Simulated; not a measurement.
# F6K2Ir, PBE: a self-consistent calculation at fixed positions

Program: an electronic-structure code (development build), plane waves with its own PAW datasets. The cell is strained, with displaced atoms. It was generated, and needn't be a real material.

## Input

Lengths are in Å, energies in eV and positions fractional. Keys for the starting density, mixing and convergence are left out.

```yaml
crystal:
  lattice:
    - [5.848294, 0.022839, 0.021823]
    - [-2.904368, 5.02163, -0.099618]
    - [0.017532, -0.082289, 4.613246]
  atoms:
    - { symbol: F, position: [0.127382, 0.806749, 0.246658] }
    - { symbol: F, position: [0.178103, 0.329684, 0.176468] }
    - { symbol: F, position: [0.648976, 0.868573, 0.205387] }
    - { symbol: F, position: [0.828008, 0.166973, 0.780249] }
    - { symbol: F, position: [0.331145, 0.181139, 0.807199] }
    - { symbol: F, position: [0.817878, 0.651282, 0.802874] }
    - { symbol: K, position: [0.344904, 0.653788, 0.690202] }
    - { symbol: K, position: [0.615011, 0.331106, 0.281416] }
    - { symbol: Ir, position: [0.008538, 0.005929, 0.968466] }
kpoints:
  mp_grid: { grid: [4, 4, 4], shift: [0.0, 0.5, 0.0] }
magnetization:
  spin_polarized: false
scf:
  occupations: { method: fermi_dirac }
  lower_state_search: "off"
hamiltonian:
  pseudopotentials: { kind: paw }
  xc: pbe
basis:
  ecutwfc: 420
```

## Result

- Free energy: -19862.7867 eV per cell, -2206.9763 eV per atom (its zero depends on the PAW datasets)
- Energy extrapolated to zero smearing: -19862.6614 eV per cell
- Valence electrons: 77
- k-points at the start of the run: 32
- Spin: not polarised

Electrons near each atom are the smooth valence density's integral over a sphere (radii in Å: F 0.96, K 1.40, Ir 1.40). The spheres may overlap, only waves up to 11 Å⁻¹ are summed, and the values aren't ionic charges.

| Atom | Electrons |
|---|---|
| F 1 | 6.65 |
| F 2 | 6.77 |
| F 3 | 6.66 |
| F 4 | 6.70 |
| F 5 | 6.81 |
| F 6 | 6.73 |
| K 7 | 7.82 |
| K 8 | 7.84 |
| Ir 9 | 16.63 |

Long-wave Fourier components of the smooth valence density, as the integral over the cell of the density times exp(-iG·r), in electrons:

| h k l | d, Å | Re | Im |
|---|---|---|---|
| 1 0 0 | 5.074 | 10.4 | -1.11 |
| 1 -1 0 | 5.038 | 15.3 | -0.06 |
| 0 1 0 | 5.030 | 11.9 | -1.82 |
| 0 0 1 | 4.611 | 19.2 | 2.12 |
| 0 1 -1 | 3.461 | 11.2 | -3.81 |
| 1 -1 1 | 3.444 | 13.4 | 2.97 |
| 1 0 -1 | 3.432 | 14.7 | -2.49 |
| 1 0 1 | 3.393 | 11.4 | 2.83 |
| 1 -1 -1 | 3.361 | 16.0 | -2.50 |
| 0 1 1 | 3.341 | 13.6 | -2.91 |
| 2 -1 0 | 2.924 | 8.20 | -4.31 |
| 1 1 0 | 2.919 | 7.95 | 3.39 |
| 1 -2 0 | 2.899 | 7.32 | 5.78 |
| 2 0 0 | 2.537 | -6.07 | -2.66 |

This state isn't known to be the ground state.
